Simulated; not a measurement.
# C6Sc2Al6, r2SCAN: a self-consistent calculation at fixed positions

Program: an electronic-structure code (development build), plane waves with its own PAW datasets. The cell is a known structure type with other elements put in, at an estimated volume, with no exact symmetry. It was generated, and needn't be a real material.

## Input

Lengths are in Å, energies in eV and positions fractional. Keys for the starting density, mixing and convergence are left out.

```yaml
crystal:
  lattice:
    - [3.32720018, -0.00193109, -0.00288169]
    - [-1.66527261, 2.87885357, 0.00239145]
    - [-0.01441046, 0.00548837, 16.62833135]
  atoms:
    - { symbol: C, position: [0.320534, 0.655039, 0.24974] }
    - { symbol: C, position: [0.646494, 0.342739, 0.74816] }
    - { symbol: C, position: [0.311782, 0.652089, 0.58881] }
    - { symbol: C, position: [0.653689, 0.331594, 0.08856] }
    - { symbol: C, position: [0.358926, 0.68733, 0.915152] }
    - { symbol: C, position: [0.661173, 0.365667, 0.415493] }
    - { symbol: Sc, position: [0.041959, 0.021655, 0.99665] }
    - { symbol: Sc, position: [0.989429, 0.963298, 0.495998] }
    - { symbol: Al, position: [0.372237, 0.696685, 0.130641] }
    - { symbol: Al, position: [0.65268, 0.34989, 0.632528] }
    - { symbol: Al, position: [0.297259, 0.638339, 0.375888] }
    - { symbol: Al, position: [0.654467, 0.354555, 0.876486] }
    - { symbol: Al, position: [0.329926, 0.651065, 0.753544] }
    - { symbol: Al, position: [0.667816, 0.336683, 0.247348] }
kpoints:
  mp_grid: { grid: [6, 6, 1], shift: [0.0, 0.0, 0.5] }
magnetization:
  spin_polarized: false
scf:
  occupations: { method: fermi_dirac, width: 0.016 }
  lower_state_search: "off"
hamiltonian:
  pseudopotentials: { kind: paw }
  xc: r2scan
basis:
  ecutwfc: 500
```

## Result

- Free energy: -9039.3260 eV per cell, -645.6661 eV per atom (its zero depends on the PAW datasets)
- Energy extrapolated to zero smearing: -9039.3255 eV per cell
- Valence electrons: 64
- k-points at the start of the run: 20
- Spin: not polarised

Electrons near each atom are the smooth valence density's integral over a sphere (radii in Å: C 1.06, Sc 1.40, Al 1.40). The spheres may overlap, only waves up to 11 Å⁻¹ are summed, and the values aren't ionic charges.

| Atom | Electrons |
|---|---|
| C 1 | 4.22 |
| C 2 | 4.24 |
| C 3 | 3.90 |
| C 4 | 3.94 |
| C 5 | 4.01 |
| C 6 | 4.02 |
| Sc 7 | 9.84 |
| Sc 8 | 9.85 |
| Al 9 | 3.01 |
| Al 10 | 3.01 |
| Al 11 | 2.95 |
| Al 12 | 2.96 |
| Al 13 | 3.10 |
| Al 14 | 3.08 |

Long-wave Fourier components of the smooth valence density, as its integral over the cell times exp(-iG·r), in electrons:

| h k l | d, Å | Re | Im |
|---|---|---|---|
| 0 0 1 | 16.628 | 0.09 | -0.02 |
| 0 0 2 | 8.314 | 14.3 | 0.62 |
| 0 0 3 | 5.543 | -0.05 | -0.14 |
| 0 0 4 | 4.157 | 12.6 | 2.43 |
| 0 0 5 | 3.326 | -0.02 | -0.21 |
| 1 -1 0 | 2.882 | 4.77 | -2.42 |
| 1 0 0 | 2.879 | 2.93 | -1.55 |
| 0 1 0 | 2.878 | 2.64 | 0.88 |
| 1 -1 -1 | 2.841 | -0.47 | 0.33 |
| 1 -1 1 | 2.839 | 0.19 | 0.72 |
| 1 0 -1 | 2.837 | -0.71 | -1.35 |
| 1 0 1 | 2.836 | -1.16 | -2.15 |
| 0 1 1 | 2.836 | 1.24 | -2.00 |
| 0 1 -1 | 2.835 | 0.71 | -2.27 |

This state isn't known to be the ground state.
